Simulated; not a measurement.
# CeCu2Ni2, PBE +U: a self-consistent calculation at fixed positions

Program: an electronic-structure code (development build), plane waves with its own PAW datasets. The cell is a known structure type with other elements put in, at an estimated volume. It was generated, and needn't be a real material.

## Input

Lengths are in Å, energies in eV and positions fractional. Keys for the starting density, mixing and convergence are left out.

```yaml
crystal:
  lattice:
    - [0.0, 4.02062933, 0.0]
    - [4.02062933, 0.0, 0.0]
    - [2.01031466, 2.01031466, -4.59526336]
  atoms:
    - { symbol: Ce, position: [0.0, 0.0, 0.0] }
    - { symbol: Cu, position: [0.371, 0.371, 0.258] }
    - { symbol: Cu, position: [0.629, 0.629, 0.742] }
    - { symbol: Ni, position: [0.75, 0.25, 0.5] }
    - { symbol: Ni, position: [0.25, 0.75, 0.5] }
kpoints:
  mp_grid: { grid: [5, 5, 4], shift: [0.0, 0.0, 0.0] }
magnetization:
  spin_polarized: true
scf:
  occupations: { method: fermi_dirac, width: 0.1078 }
hamiltonian:
  pseudopotentials: { kind: paw }
  xc: pbe
  hubbard:
    projectors: all-electron-ortho-atomic
    sites:
      - { species: Ce, l: f, u_eff: 3.21 }
      - { species: Cu, l: d, u_eff: 4.74 }
basis:
  ecutwfc: 420
```

## Result

- Free energy: -31503.8682 eV per cell, -6300.7736 eV per atom (its zero depends on the PAW datasets)
- Energy extrapolated to zero smearing: -31503.8180 eV per cell
- Valence electrons: 86
- k-points at the start of the run: 33
- Spin: collinear
- Total spin moment of the cell: about 1.0 μB

Electrons near each atom are the smooth valence density's integral over a sphere (radii in Å: Ce 1.40, Cu 1.40, Ni 1.38). The spheres may overlap, only waves up to 11 Å⁻¹ are summed, and the values aren't ionic charges. The spin moments are the program's own, from other spheres that don't overlap.

| Atom | Electrons | Spin moment, μB |
|---|---|---|
| Ce 1 | 9.39 | 0.98 |
| Cu 2 | 19.02 | 0.00 |
| Cu 3 | 19.02 | 0.00 |
| Ni 4 | 17.78 | -0.02 |
| Ni 5 | 17.78 | -0.02 |

Long-wave Fourier components of the smooth valence density, as its integral over the cell times exp(-iG·r), in electrons:

| h k l | d, Å | Re | Im |
|---|---|---|---|
| 0 0 1 | 4.595 | -25.7 | 0.00 |
| 0 1 0 | 3.684 | -15.7 | 0.00 |
| 1 0 0 | 3.684 | -15.7 | 0.00 |
| 0 1 1 | 3.684 | -15.7 | 0.00 |
| 1 0 1 | 3.684 | -15.7 | 0.00 |
| 1 1 1 | 2.843 | 6.13 | 0.00 |
| 1 -1 0 | 2.843 | 6.13 | 0.00 |
| 0 1 -1 | 2.437 | 22.8 | 0.00 |
| 1 0 -1 | 2.437 | 22.8 | 0.00 |
| 0 1 2 | 2.437 | 22.8 | 0.00 |
| 1 0 2 | 2.437 | 22.8 | 0.00 |
| 1 1 0 | 2.418 | 25.7 | 0.00 |
| 1 1 2 | 2.418 | 25.7 | 0.00 |
| 1 -1 1 | 2.418 | 25.7 | 0.00 |

This state isn't known to be the ground state. An open f shell has many self-consistent states, and a run often ends in a higher one.
